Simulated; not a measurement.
# Si8Co4Tb4, BLYP: a self-consistent calculation at fixed positions

Program: an electronic-structure code (development build), plane waves with its own PAW datasets. The cell is a slab in vacuum. It was generated, and needn't be a real material.

## Input

Lengths are in Å, energies in eV and positions fractional. Keys for the starting density, mixing and convergence are left out.

```yaml
crystal:
  lattice:
    - [4.197984, 0.0, 0.0]
    - [0.034601, -3.936543, 0.0]
    - [0.0, 0.0, 29.789401]
  atoms:
    - { symbol: Si, position: [0.987894, 0.743166, 0.146917] }
    - { symbol: Si, position: [0.542112, 0.72898, 0.429538] }
    - { symbol: Si, position: [0.504895, 0.264021, 0.143328] }
    - { symbol: Si, position: [0.060656, 0.252747, 0.427045] }
    - { symbol: Co, position: [0.496542, 0.755358, 0.101915] }
    - { symbol: Co, position: [0.024408, 0.758145, 0.385987] }
    - { symbol: Co, position: [0.016017, 0.242968, 0.186134] }
    - { symbol: Co, position: [0.499413, 0.235804, 0.473086] }
    - { symbol: Tb, position: [0.522879, 0.76588, 0.227911] }
    - { symbol: Tb, position: [0.075642, 0.76486, 0.513775] }
    - { symbol: Tb, position: [0.006839, 0.234506, 0.060199] }
    - { symbol: Tb, position: [0.531991, 0.258478, 0.345573] }
    - { symbol: Si, position: [0.495809, 0.751347, 0.032291] }
    - { symbol: Si, position: [0.026593, 0.792334, 0.317528] }
    - { symbol: Si, position: [0.035759, 0.261817, 0.255831] }
    - { symbol: Si, position: [0.536403, 0.249258, 0.540396] }
kpoints:
  mp_grid: { grid: [4, 5, 1], shift: [0.0, 0.0, 0.0] }
magnetization:
  spin_polarized: false
scf:
  occupations: { method: fermi_dirac, width: 0.0683 }
  lower_state_search: "off"
hamiltonian:
  pseudopotentials: { kind: paw }
  xc: blyp
basis:
  ecutwfc: 420
```

## Result

- Free energy: -65499.7170 eV per cell, -4093.7323 eV per atom (its zero depends on the PAW datasets)
- Energy extrapolated to zero smearing: -65499.3657 eV per cell
- Valence electrons: 176
- k-points at the start of the run: 11
- Spin: not polarised

Electrons near each atom are the smooth valence density's integral over a sphere (radii in Å: Si 1.40, Co 1.39, Tb 1.40). The spheres may overlap, only waves up to 11 Å⁻¹ are summed, and the values aren't ionic charges.

| Atom | Electrons |
|---|---|
| Si 1 | 3.55 |
| Si 2 | 3.48 |
| Si 3 | 3.53 |
| Si 4 | 3.53 |
| Co 5 | 17.21 |
| Co 6 | 17.27 |
| Co 7 | 17.28 |
| Co 8 | 17.27 |
| Tb 9 | 16.90 |
| Tb 10 | 16.88 |
| Tb 11 | 16.87 |
| Tb 12 | 16.91 |
| Si 13 | 3.46 |
| Si 14 | 3.69 |
| Si 15 | 3.63 |
| Si 16 | 3.58 |

Long-wave Fourier components of the smooth valence density, as the integral over the cell of the density times exp(-iG·r), in electrons:

| h k l | d, Å | Re | Im |
|---|---|---|---|
| 0 0 1 | 29.789 | -22.6 | -96.3 |
| 0 0 2 | 14.895 | 21.8 | -11.3 |
| 0 0 3 | 9.930 | -29.9 | -35.5 |
| 0 0 4 | 7.447 | 1.69 | -3.11 |
| 0 0 5 | 5.958 | -9.10 | -2.37 |
| 0 0 6 | 4.965 | 8.00 | -36.2 |
| 0 0 7 | 4.256 | -57.3 | 2.91 |
| 1 0 0 | 4.198 | -1.69 | -6.74 |
| 1 0 1 | 4.157 | 3.94 | 11.2 |
| 1 0 -1 | 4.157 | 2.23 | -0.17 |
| 1 0 2 | 4.040 | 6.20 | -12.9 |
| 1 0 -2 | 4.040 | 9.88 | -3.77 |
| 0 1 0 | 3.937 | 6.28 | -0.09 |
| 0 1 1 | 3.903 | -1.71 | -7.24 |

This state isn't known to be the ground state. Spin polarisation was switched off, and a magnetic state may lie much lower.
